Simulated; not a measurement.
# DyRu, a composed functional: a self-consistent calculation at fixed positions

Program: an electronic-structure code (development build), plane waves with its own PAW datasets. The cell is a known structure type with other elements put in, then strained and with its atoms displaced. It was generated, and needn't be a real material.

## Input

Lengths are in Å, energies in eV and positions fractional. Keys for the starting density, mixing and convergence are left out.

```yaml
crystal:
  lattice:
    - [3.452426, 0.008348, 0.011418]
    - [0.008348, 3.459704, 0.007684]
    - [0.011418, 0.007684, 3.445571]
  atoms:
    - { symbol: Dy, position: [0.915535, 0.044002, 0.985059] }
    - { symbol: Ru, position: [0.487927, 0.506305, 0.555893] }
kpoints:
  mp_grid: { grid: [5, 5, 5], shift: [0.5, 0.5, 0.0] }
magnetization:
  spin_polarized: false
scf:
  occupations: { method: fermi_dirac }
  lower_state_search: standard
hamiltonian:
  pseudopotentials: { kind: paw }
  xc: { exchange: r2scan, correlation: pbesol }
basis:
  ecutwfc: 500
```

## Result

- Free energy: -16523.2645 eV per cell, -8261.6322 eV per atom (its zero depends on the PAW datasets)
- Energy extrapolated to zero smearing: -16523.1523 eV per cell
- Valence electrons: 36
- k-points at the start of the run: 63
- Spin: not polarised

Electrons near each atom are the smooth valence density's integral over a sphere (radii in Å: Dy 1.40, Ru 1.40). The spheres may overlap, only waves up to 11 Å⁻¹ are summed, and the values aren't ionic charges.

| Atom | Electrons |
|---|---|
| Dy 1 | 18.01 |
| Ru 2 | 15.13 |

Long-wave Fourier components of the smooth valence density, as its integral over the cell times exp(-iG·r), in electrons:

| h k l | d, Å | Re | Im |
|---|---|---|---|
| 0 1 0 | 3.460 | 2.36 | -3.36 |
| 1 0 0 | 3.452 | 1.01 | 6.20 |
| 0 0 1 | 3.446 | 3.52 | 5.08 |
| 1 1 0 | 2.450 | 18.1 | 2.95 |
| 1 0 1 | 2.447 | 16.1 | 4.07 |
| 0 1 1 | 2.447 | 17.6 | -4.90 |
| 1 -1 0 | 2.438 | 15.0 | 8.51 |
| 0 1 -1 | 2.436 | 17.2 | -1.44 |
| 1 0 -1 | 2.431 | 16.6 | 7.67 |
| 1 1 1 | 2.004 | 2.61 | 4.72 |
| 1 -1 1 | 1.992 | -0.22 | 8.04 |
| 1 1 -1 | 1.989 | 3.14 | -0.79 |
| 1 -1 -1 | 1.989 | 1.36 | 3.01 |
| 0 2 0 | 1.730 | 10.2 | -4.00 |

This state isn't known to be the ground state.
